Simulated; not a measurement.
# Rb2Lu2S4ScAs, a composed functional: a self-consistent calculation at fixed positions

Program: an electronic-structure code (development build), plane waves with its own PAW datasets. The cell is a stack of two films. It was generated, and needn't be a real material.

## Input

Lengths are in Å, energies in eV and positions fractional. Keys for the starting density, mixing and convergence are left out.

```yaml
crystal:
  lattice:
    - [3.991405, 0.008818, 0.011737]
    - [2.003338, 3.435513, 0.042095]
    - [0.05817, 0.207322, 20.386079]
  atoms:
    - { symbol: Rb, position: [0.989236, 0.982721, 0.065006] }
    - { symbol: Rb, position: [0.771204, 0.625184, 0.453251] }
    - { symbol: Lu, position: [0.345753, 0.265379, 0.260798] }
    - { symbol: Lu, position: [0.069754, 0.861407, 0.651562] }
    - { symbol: S, position: [0.076709, 0.884981, 0.320735] }
    - { symbol: S, position: [0.716975, 0.554468, 0.7475] }
    - { symbol: S, position: [0.646056, 0.583336, 0.200137] }
    - { symbol: S, position: [0.373905, 0.213538, 0.60182] }
    - { symbol: Sc, position: [0.910523, 0.097877, 0.8619] }
    - { symbol: As, position: [0.682133, 0.822124, 0.941189] }
kpoints:
  mp_grid: { grid: [5, 5, 1], shift: [0.0, 0.5, 0.5] }
magnetization:
  spin_polarized: false
scf:
  occupations: { method: fermi_dirac }
  lower_state_search: "off"
hamiltonian:
  pseudopotentials: { kind: paw }
  xc: { exchange: { b88: 0.28, rpw86: 0.72 }, correlation: pbesol }
basis:
  ecutwfc: 420
```

## Result

- Free energy: -46943.3032 eV per cell, -4694.3303 eV per atom (its zero depends on the PAW datasets)
- Energy extrapolated to zero smearing: -46943.2722 eV per cell
- Valence electrons: 118
- k-points at the start of the run: 13
- Spin: not polarised

Electrons near each atom are the smooth valence density's integral over a sphere (radii in Å: Rb 1.40, Lu 1.40, S 1.32, Sc 1.40, As 1.40). The spheres may overlap, only waves up to 11 Å⁻¹ are summed, and the values aren't ionic charges.

| Atom | Electrons |
|---|---|
| Rb 1 | 7.48 |
| Rb 2 | 7.45 |
| Lu 3 | 23.05 |
| Lu 4 | 22.91 |
| S 5 | 5.51 |
| S 6 | 5.25 |
| S 7 | 5.50 |
| S 8 | 5.57 |
| Sc 9 | 9.48 |
| As 10 | 14.13 |

Long-wave Fourier components of the smooth valence density, as its integral over the cell times exp(-iG·r), in electrons:

| h k l | d, Å | Re | Im |
|---|---|---|---|
| 0 0 1 | 20.383 | -0.99 | 1.52 |
| 0 0 2 | 10.191 | -22.3 | -5.34 |
| 0 0 3 | 6.794 | 25.2 | 37.3 |
| 0 0 4 | 5.096 | 0.17 | 14.9 |
| 0 0 5 | 4.077 | -12.4 | -38.3 |
| 1 1 0 | 3.457 | -0.15 | 13.3 |
| 1 0 0 | 3.443 | 11.0 | -2.06 |
| 0 1 0 | 3.430 | 19.3 | 7.34 |
| 1 1 1 | 3.417 | -0.42 | 18.3 |
| 1 1 -1 | 3.399 | -10.3 | -26.9 |
| 1 0 -1 | 3.398 | 8.81 | -5.47 |
| 0 0 6 | 3.397 | -11.3 | 21.4 |
| 0 1 1 | 3.394 | -17.9 | 13.5 |
| 1 0 1 | 3.392 | -19.9 | 38.1 |

This state isn't known to be the ground state.
